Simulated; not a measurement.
# K2B8Os6, RPBE: a self-consistent calculation at fixed positions

Program: an electronic-structure code (development build), plane waves with its own PAW datasets. The cell is a known structure type with other elements put in, at an estimated volume. It was generated, and needn't be a real material.

## Input

Lengths are in Å, energies in eV and positions fractional. Keys for the starting density, mixing and convergence are left out.

```yaml
crystal:
  lattice:
    - [3.174878, 0.0, 0.0]
    - [1.587439, -6.463005, 0.0]
    - [0.0, 0.0, -10.635973]
  atoms:
    - { symbol: K, position: [0.5, 0.0, 0.0] }
    - { symbol: K, position: [0.5, 0.0, 0.5] }
    - { symbol: B, position: [0.156, 0.688, 0.891] }
    - { symbol: B, position: [0.844, 0.312, 0.391] }
    - { symbol: B, position: [0.844, 0.312, 0.109] }
    - { symbol: B, position: [0.156, 0.688, 0.609] }
    - { symbol: B, position: [0.377, 0.246, 0.75] }
    - { symbol: B, position: [0.623, 0.754, 0.25] }
    - { symbol: Os, position: [0.0149, 0.9702, 0.75] }
    - { symbol: Os, position: [0.9851, 0.0298, 0.25] }
    - { symbol: B, position: [0.655, 0.69, 0.75] }
    - { symbol: B, position: [0.345, 0.31, 0.25] }
    - { symbol: Os, position: [0.2002, 0.5996, 0.3927] }
    - { symbol: Os, position: [0.7998, 0.4004, 0.8927] }
    - { symbol: Os, position: [0.7998, 0.4004, 0.6073] }
    - { symbol: Os, position: [0.2002, 0.5996, 0.1073] }
kpoints:
  mp_grid: { grid: [6, 3, 2], shift: [0.5, 0.5, 0.5] }
magnetization:
  spin_polarized: false
scf:
  occupations: { method: cold, width: 0.0461 }
  lower_state_search: "off"
hamiltonian:
  pseudopotentials: { kind: paw }
  xc: rpbe
basis:
  ecutwfc: 420
```

## Result

- Free energy: -72717.5625 eV per cell, -4544.8477 eV per atom (its zero depends on the PAW datasets)
- Energy extrapolated to zero smearing: -72717.5627 eV per cell
- Valence electrons: 138
- k-points at the start of the run: 9
- Spin: not polarised

Electrons near each atom are the smooth valence density's integral over a sphere (radii in Å: K 1.40, B 1.15, Os 1.40). The spheres may overlap, only waves up to 11 Å⁻¹ are summed, and the values aren't ionic charges.

| Atom | Electrons |
|---|---|
| K 1 | 8.10 |
| K 2 | 8.10 |
| B 3 | 2.59 |
| B 4 | 2.59 |
| B 5 | 2.59 |
| B 6 | 2.59 |
| B 7 | 2.68 |
| B 8 | 2.68 |
| Os 9 | 14.73 |
| Os 10 | 14.73 |
| B 11 | 2.63 |
| B 12 | 2.63 |
| Os 13 | 14.63 |
| Os 14 | 14.63 |
| Os 15 | 14.63 |
| Os 16 | 14.63 |

Long-wave Fourier components of the smooth valence density, as its integral over the cell times exp(-iG·r), in electrons:

| h k l | d, Å | Re | Im |
|---|---|---|---|
| 0 1 0 | 6.463 | -7.82 | 0.00 |
| 0 1 1 | 5.523 | 9.36 | 0.00 |
| 0 1 -1 | 5.523 | -9.36 | 0.00 |
| 0 0 2 | 5.318 | -7.56 | 0.00 |
| 0 1 2 | 4.106 | -17.6 | 0.00 |
| 0 1 -2 | 4.106 | -17.6 | 0.00 |
| 0 2 0 | 3.232 | 32.0 | 0.00 |
| 0 1 3 | 3.108 | 18.4 | 0.00 |
| 0 1 -3 | 3.108 | -18.4 | 0.00 |
| 0 2 1 | 3.092 | -24.6 | 0.00 |
| 0 2 -1 | 3.092 | 24.6 | 0.00 |
| 1 0 0 | 3.083 | 19.0 | 0.00 |
| 1 1 0 | 3.083 | 19.0 | 0.00 |
| 1 0 1 | 2.961 | -17.0 | 0.00 |

This state isn't known to be the ground state.
